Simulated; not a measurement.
# Ba2S6Ta2, r2SCAN: a self-consistent calculation at fixed positions

Program: an electronic-structure code (development build), plane waves with its own PAW datasets. The cell is strained, with displaced atoms. It was generated, and needn't be a real material.

## Input

Lengths are in Å, energies in eV and positions fractional. Keys for the starting density, mixing and convergence are left out.

```yaml
crystal:
  lattice:
    - [6.868808, -0.018085, -0.007834]
    - [-3.450067, 5.947034, -0.003995]
    - [-0.006573, -0.007665, 5.745917]
  atoms:
    - { symbol: Ba, position: [0.342451, 0.68727, 0.761027] }
    - { symbol: Ba, position: [0.672934, 0.32245, 0.2464] }
    - { symbol: S, position: [0.174366, 0.343004, 0.261913] }
    - { symbol: S, position: [0.826314, 0.170296, 0.768282] }
    - { symbol: S, position: [0.670386, 0.827995, 0.242442] }
    - { symbol: S, position: [0.823865, 0.652111, 0.748272] }
    - { symbol: S, position: [0.154024, 0.825157, 0.252941] }
    - { symbol: S, position: [0.34003, 0.170234, 0.73751] }
    - { symbol: Ta, position: [0.011677, 0.990697, 0.98981] }
    - { symbol: Ta, position: [0.996893, 0.999613, 0.492457] }
kpoints:
  mp_grid: { grid: [3, 3, 3], shift: [0.0, 0.0, 0.5] }
magnetization:
  spin_polarized: false
scf:
  occupations: { method: gaussian, width: 0.0587 }
  lower_state_search: "off"
hamiltonian:
  pseudopotentials: { kind: paw }
  xc: r2scan
basis:
  ecutwfc: 500
```

## Result

- Free energy: -37269.6414 eV per cell, -3726.9641 eV per atom (its zero depends on the PAW datasets)
- Energy extrapolated to zero smearing: -37269.6360 eV per cell
- Valence electrons: 82
- k-points at the start of the run: 14
- Spin: not polarised

Electrons near each atom are the smooth valence density's integral over a sphere (radii in Å: Ba 1.40, S 1.32, Ta 1.40). The spheres may overlap, only waves up to 11 Å⁻¹ are summed, and the values aren't ionic charges.

| Atom | Electrons |
|---|---|
| Ba 1 | 7.29 |
| Ba 2 | 7.29 |
| S 3 | 5.44 |
| S 4 | 5.43 |
| S 5 | 5.51 |
| S 6 | 5.46 |
| S 7 | 5.56 |
| S 8 | 5.49 |
| Ta 9 | 11.33 |
| Ta 10 | 11.34 |

Long-wave Fourier components of the smooth valence density, as its integral over the cell times exp(-iG·r), in electrons:

| h k l | d, Å | Re | Im |
|---|---|---|---|
| 1 -1 0 | 5.960 | 17.6 | -1.51 |
| 0 1 0 | 5.938 | 19.0 | 0.80 |
| 1 0 0 | 5.932 | 18.4 | 0.32 |
| 0 0 1 | 5.746 | 0.54 | 0.14 |
| 1 -1 -1 | 4.138 | 0.79 | -0.08 |
| 1 -1 1 | 4.135 | -2.40 | -0.79 |
| 0 1 -1 | 4.135 | 2.38 | 0.43 |
| 1 0 -1 | 4.134 | -2.35 | 1.09 |
| 0 1 1 | 4.124 | -2.17 | 1.40 |
| 1 0 1 | 4.120 | 1.92 | -0.84 |
| 1 -2 0 | 3.438 | 16.6 | -1.58 |
| 2 -1 0 | 3.434 | 16.7 | -2.13 |
| 1 1 0 | 3.422 | 16.7 | -0.07 |
| 2 -2 0 | 2.980 | 2.76 | -1.46 |

This state isn't known to be the ground state.
